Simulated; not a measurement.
# Si8Os6Sc2, r2SCAN: a self-consistent calculation at fixed positions

Program: an electronic-structure code (development build), plane waves with its own PAW datasets. The cell is a known structure type with other elements put in, then strained and with its atoms displaced. It was generated, and needn't be a real material.

## Input

Lengths are in Å, energies in eV and positions fractional. Keys for the starting density, mixing and convergence are left out.

```yaml
crystal:
  lattice:
    - [3.296449, 0.018419, 0.006524]
    - [1.611399, -6.412194, 0.064619]
    - [-0.021714, 0.102138, -10.97726]
  atoms:
    - { symbol: Si, position: [0.670427, 0.67976, 0.742401] }
    - { symbol: Si, position: [0.350251, 0.285696, 0.259775] }
    - { symbol: Os, position: [0.246333, 0.58124, 0.394094] }
    - { symbol: Os, position: [0.803752, 0.358834, 0.892064] }
    - { symbol: Os, position: [0.839287, 0.44171, 0.612887] }
    - { symbol: Os, position: [0.190079, 0.630848, 0.120298] }
    - { symbol: Si, position: [0.407954, 0.235177, 0.750562] }
    - { symbol: Si, position: [0.649675, 0.714963, 0.250082] }
    - { symbol: Sc, position: [0.482618, 0.99946, 0.989073] }
    - { symbol: Sc, position: [0.592087, 0.977199, 0.490524] }
    - { symbol: Si, position: [0.128221, 0.689157, 0.878361] }
    - { symbol: Si, position: [0.893012, 0.294952, 0.391304] }
    - { symbol: Si, position: [0.806529, 0.294722, 0.09768] }
    - { symbol: Si, position: [0.164891, 0.685664, 0.59687] }
    - { symbol: Os, position: [0.07839, 0.964827, 0.741276] }
    - { symbol: Os, position: [0.046443, 0.001444, 0.234861] }
kpoints:
  mp_grid: { grid: [6, 3, 2], shift: [0.0, 0.0, 0.0] }
magnetization:
  spin_polarized: false
scf:
  occupations: { method: cold, width: 0.2888 }
  lower_state_search: "off"
hamiltonian:
  pseudopotentials: { kind: paw }
  xc: r2scan
basis:
  ecutwfc: 500
```

## Result

- Free energy: -77778.7969 eV per cell, -4861.1748 eV per atom (its zero depends on the PAW datasets)
- Energy extrapolated to zero smearing: -77778.7718 eV per cell
- Valence electrons: 150
- k-points at the start of the run: 20
- Spin: not polarised

Electrons near each atom are the smooth valence density's integral over a sphere (radii in Å: Si 1.40, Os 1.40, Sc 1.40). The spheres may overlap, only waves up to 11 Å⁻¹ are summed, and the values aren't ionic charges.

| Atom | Electrons |
|---|---|
| Si 1 | 5.10 |
| Si 2 | 4.49 |
| Os 3 | 15.30 |
| Os 4 | 15.12 |
| Os 5 | 15.51 |
| Os 6 | 15.18 |
| Si 7 | 4.17 |
| Si 8 | 4.58 |
| Sc 9 | 9.54 |
| Sc 10 | 9.50 |
| Si 11 | 4.06 |
| Si 12 | 4.25 |
| Si 13 | 4.00 |
| Si 14 | 4.86 |
| Os 15 | 15.37 |
| Os 16 | 15.21 |

Long-wave Fourier components of the smooth valence density, as its integral over the cell times exp(-iG·r), in electrons:

| h k l | d, Å | Re | Im |
|---|---|---|---|
| 0 0 1 | 10.976 | -0.58 | -0.01 |
| 0 1 0 | 6.420 | -3.56 | 5.13 |
| 0 1 -1 | 5.588 | -4.91 | -3.92 |
| 0 1 1 | 5.497 | 17.7 | -4.53 |
| 0 0 2 | 5.488 | -8.16 | -1.88 |
| 0 1 -2 | 4.211 | -21.2 | -2.45 |
| 0 1 2 | 4.133 | -4.14 | -2.04 |
| 0 0 3 | 3.659 | -2.70 | 0.35 |
| 0 2 0 | 3.210 | 32.8 | 2.09 |
| 0 1 -3 | 3.205 | -20.0 | -1.88 |
| 1 0 0 | 3.201 | 17.9 | -5.50 |
| 1 1 0 | 3.184 | 17.5 | -3.77 |
| 0 1 3 | 3.153 | 14.8 | -3.04 |
| 0 2 -1 | 3.097 | 11.9 | -0.40 |

This state isn't known to be the ground state.
